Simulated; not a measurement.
# Ba5Cd2Sb4O2, r2SCAN: a self-consistent calculation at fixed positions

Program: an electronic-structure code (development build), plane waves with its own PAW datasets. The cell is strained, with displaced atoms. It was generated, and needn't be a real material.

## Input

Lengths are in Å, energies in eV and positions fractional. Keys for the starting density, mixing and convergence are left out.

```yaml
crystal:
  lattice:
    - [0.054537, 4.671299, 0.018239]
    - [8.3251, -2.240214, 0.040501]
    - [-0.358898, 2.298461, -8.729291]
  atoms:
    - { symbol: Ba, position: [0.045543, 0.343708, 0.295019] }
    - { symbol: Ba, position: [0.950432, 0.655808, 0.7144] }
    - { symbol: Ba, position: [0.292982, 0.95292, 0.354031] }
    - { symbol: Ba, position: [0.711774, 0.04446, 0.652338] }
    - { symbol: Ba, position: [0.998456, 0.002732, 0.009233] }
    - { symbol: Cd, position: [0.259266, 0.396738, 0.874287] }
    - { symbol: Cd, position: [0.718969, 0.591182, 0.121] }
    - { symbol: Sb, position: [0.375774, 0.723442, 0.987552] }
    - { symbol: Sb, position: [0.642357, 0.277708, 0.013082] }
    - { symbol: Sb, position: [0.417349, 0.358526, 0.572807] }
    - { symbol: Sb, position: [0.588214, 0.633081, 0.440015] }
    - { symbol: O, position: [0.123145, 0.946603, 0.687383] }
    - { symbol: O, position: [0.882675, 0.052388, 0.296874] }
kpoints:
  mp_grid: { grid: [4, 2, 2], shift: [0.0, 0.0, 0.5] }
magnetization:
  spin_polarized: false
scf:
  occupations: { method: fermi_dirac, width: 0.0192 }
  lower_state_search: "off"
hamiltonian:
  pseudopotentials: { kind: paw }
  xc: r2scan
basis:
  ecutwfc: 500
```

## Result

- Free energy: -73505.2462 eV per cell, -5654.2497 eV per atom (its zero depends on the PAW datasets)
- Energy extrapolated to zero smearing: -73505.2462 eV per cell
- Valence electrons: 162
- k-points at the start of the run: 8
- Spin: not polarised

Electrons near each atom are the smooth valence density's integral over a sphere (radii in Å: Ba 1.40, Cd 1.40, Sb 1.40, O 0.95). The spheres may overlap, only waves up to 11 Å⁻¹ are summed, and the values aren't ionic charges.

| Atom | Electrons |
|---|---|
| Ba 1 | 7.47 |
| Ba 2 | 7.48 |
| Ba 3 | 7.43 |
| Ba 4 | 7.45 |
| Ba 5 | 7.48 |
| Cd 6 | 18.90 |
| Cd 7 | 18.87 |
| Sb 8 | 13.35 |
| Sb 9 | 13.37 |
| Sb 10 | 13.37 |
| Sb 11 | 13.34 |
| O 12 | 5.67 |
| O 13 | 5.68 |

Long-wave Fourier components of the smooth valence density, as its integral over the cell times exp(-iG·r), in electrons:

| h k l | d, Å | Re | Im |
|---|---|---|---|
| 0 0 1 | 8.736 | 19.4 | 1.02 |
| 0 1 0 | 8.340 | -27.2 | -1.60 |
| 0 1 -1 | 6.189 | -20.8 | 0.08 |
| 0 1 1 | 5.887 | -4.13 | -1.21 |
| 1 0 0 | 4.402 | -17.4 | 1.05 |
| 0 0 2 | 4.368 | 22.6 | -2.11 |
| 1 0 1 | 4.358 | 25.1 | 1.37 |
| 1 -1 1 | 4.338 | -13.4 | 2.24 |
| 1 -1 0 | 4.325 | 30.8 | 0.60 |
| 0 2 0 | 4.170 | 5.05 | 0.78 |
| 0 1 -2 | 3.951 | -19.8 | 1.69 |
| 0 2 -1 | 3.839 | 9.84 | 2.28 |
| 0 1 2 | 3.792 | -8.31 | 0.78 |
| 0 2 1 | 3.692 | -32.1 | -2.20 |

This state isn't known to be the ground state.
